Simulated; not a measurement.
# S2Ag2Ru2, r2SCANh: a self-consistent calculation at fixed positions

Program: an electronic-structure code (development build), plane waves with its own PAW datasets. The cell is a known structure type with other elements put in, then strained and with its atoms displaced. It was generated, and needn't be a real material.

## Input

Lengths are in Å, energies in eV and positions fractional. Keys for the starting density, mixing and convergence are left out.

```yaml
crystal:
  lattice:
    - [2.02131, 3.308241, 0.025837]
    - [2.014311, -3.303975, -0.06245]
    - [0.072054, -0.105917, -8.293068]
  atoms:
    - { symbol: S, position: [0.809249, 0.230187, 0.758369] }
    - { symbol: S, position: [0.187574, 0.81766, 0.258463] }
    - { symbol: Ag, position: [0.972062, 0.005712, 0.993065] }
    - { symbol: Ag, position: [0.999456, 0.002009, 0.502535] }
    - { symbol: Ru, position: [0.464312, 0.546667, 0.755043] }
    - { symbol: Ru, position: [0.535133, 0.448032, 0.264353] }
kpoints:
  mp_grid: { grid: [3, 3, 1], shift: [0, 0, 0] }
magnetization:
  spin_polarized: false
scf:
  occupations: { method: fermi_dirac }
hamiltonian:
  pseudopotentials: { kind: paw }
  xc: r2scanh
basis:
  ecutwfc: 500
```

## Result

The hybrid ran on the mesh above. Its free energy and density were then corrected to a 5×5×2 mesh, by adding the change that an r2SCAN run showed between the two meshes.

- Free energy: -28796.9779 eV per cell, -4799.4963 eV per atom (its zero depends on the PAW datasets)
- Valence electrons: 82
- k-points at the start of the run: 5
- Spin: not polarised

Electrons near each atom are the smooth valence density's integral over a sphere (radii in Å: S 1.32, Ag 1.40, Ru 1.40). The spheres may overlap, only waves up to 11 Å⁻¹ are summed, and the values aren't ionic charges.

| Atom | Electrons |
|---|---|
| S 1 | 5.85 |
| S 2 | 5.80 |
| Ag 3 | 18.15 |
| Ag 4 | 18.11 |
| Ru 5 | 15.38 |
| Ru 6 | 15.34 |

Long-wave Fourier components of the smooth valence density, as its integral over the cell times exp(-iG·r), in electrons:

| h k l | d, Å | Re | Im |
|---|---|---|---|
| 0 0 1 | 8.290 | -0.89 | 1.12 |
| 0 0 2 | 4.145 | -1.26 | 4.58 |
| 1 0 0 | 3.448 | 8.53 | 2.45 |
| 0 1 0 | 3.440 | 8.55 | -1.30 |
| 1 -1 0 | 3.305 | 40.2 | 2.00 |
| 0 1 1 | 3.211 | -0.28 | -0.40 |
| 1 0 1 | 3.185 | -0.53 | 2.96 |
| 1 0 -1 | 3.182 | 1.24 | 1.57 |
| 0 1 -1 | 3.146 | 1.32 | -0.03 |
| 1 -1 -1 | 3.098 | 12.6 | 2.88 |
| 1 -1 1 | 3.043 | -14.0 | 3.71 |
| 0 0 3 | 2.763 | 1.41 | 1.85 |
| 0 1 2 | 2.686 | 38.7 | -1.34 |
| 1 0 2 | 2.653 | 37.3 | 0.85 |

This state isn't known to be the ground state.
